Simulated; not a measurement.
# Cl2Br3Li7, PBE: a self-consistent calculation at fixed positions

Program: an electronic-structure code (development build), plane waves with its own PAW datasets. The cell is disordered. It was generated, and needn't be a real material.

## Input

Lengths are in Å, energies in eV and positions fractional. Keys for the starting density, mixing and convergence are left out.

```yaml
crystal:
  lattice:
    - [7.075476, -0.302703, -1.259923]
    - [-0.623911, 4.941933, -1.45464]
    - [0.897476, -0.49296, 6.818524]
  atoms:
    - { symbol: Cl, position: [0.338801, 0.561886, 0.08467] }
    - { symbol: Cl, position: [0.81135, 0.200873, 0.228394] }
    - { symbol: Br, position: [0.851059, 0.752702, 0.922867] }
    - { symbol: Br, position: [0.204732, 0.20169, 0.239965] }
    - { symbol: Li, position: [0.530479, 0.509779, 0.653959] }
    - { symbol: Li, position: [0.006889, 0.706985, 0.279656] }
    - { symbol: Li, position: [0.009777, 0.252752, 0.904209] }
    - { symbol: Li, position: [0.016403, 0.451949, 0.577572] }
    - { symbol: Li, position: [0.615766, 0.208308, 0.904673] }
    - { symbol: Br, position: [0.750571, 0.001445, 0.518226] }
    - { symbol: Li, position: [0.36676, 0.941639, 0.475955] }
    - { symbol: Li, position: [0.273443, 0.873602, 0.848704] }
kpoints:
  mp_grid: { grid: [3, 4, 3], shift: [0.5, 0.0, 0.5] }
magnetization:
  spin_polarized: false
scf:
  occupations: { method: fermi_dirac }
  lower_state_search: "off"
hamiltonian:
  pseudopotentials: { kind: paw }
  xc: pbe
basis:
  ecutwfc: 420
```

## Result

- Free energy: -11950.0435 eV per cell, -995.8370 eV per atom (its zero depends on the PAW datasets)
- Energy extrapolated to zero smearing: -11950.0358 eV per cell
- Valence electrons: 56
- k-points at the start of the run: 19
- Spin: not polarised

Electrons near each atom are the smooth valence density's integral over a sphere (radii in Å: Cl 1.28, Br 1.40, Li 1.40). The spheres may overlap, only waves up to 11 Å⁻¹ are summed, and the values aren't ionic charges.

| Atom | Electrons |
|---|---|
| Cl 1 | 6.24 |
| Cl 2 | 6.33 |
| Br 3 | 6.15 |
| Br 4 | 6.18 |
| Li 5 | 2.36 |
| Li 6 | 2.48 |
| Li 7 | 2.51 |
| Li 8 | 2.56 |
| Li 9 | 2.46 |
| Br 10 | 6.14 |
| Li 11 | 2.54 |
| Li 12 | 2.55 |

Long-wave Fourier components of the smooth valence density, as its integral over the cell times exp(-iG·r), in electrons:

| h k l | d, Å | Re | Im |
|---|---|---|---|
| 1 0 0 | 7.122 | 5.44 | 2.65 |
| 0 0 1 | 6.405 | 4.73 | -6.25 |
| 1 0 -1 | 4.986 | 5.29 | -0.21 |
| 0 1 0 | 4.796 | 2.56 | -3.21 |
| 0 1 -1 | 4.774 | 1.26 | 2.65 |
| 1 0 1 | 4.567 | -2.83 | -6.55 |
| 1 -1 0 | 4.250 | -0.83 | 7.17 |
| 1 -1 1 | 4.095 | 8.17 | -1.31 |
| 1 1 -1 | 3.847 | 2.77 | 3.36 |
| 1 1 0 | 3.753 | 2.55 | 3.61 |
| 2 0 0 | 3.561 | -7.52 | 7.70 |
| 0 1 1 | 3.300 | -9.19 | 0.10 |
| 0 1 -2 | 3.278 | 2.58 | -0.84 |
| 2 0 -1 | 3.236 | -4.29 | -2.08 |

This state isn't known to be the ground state.
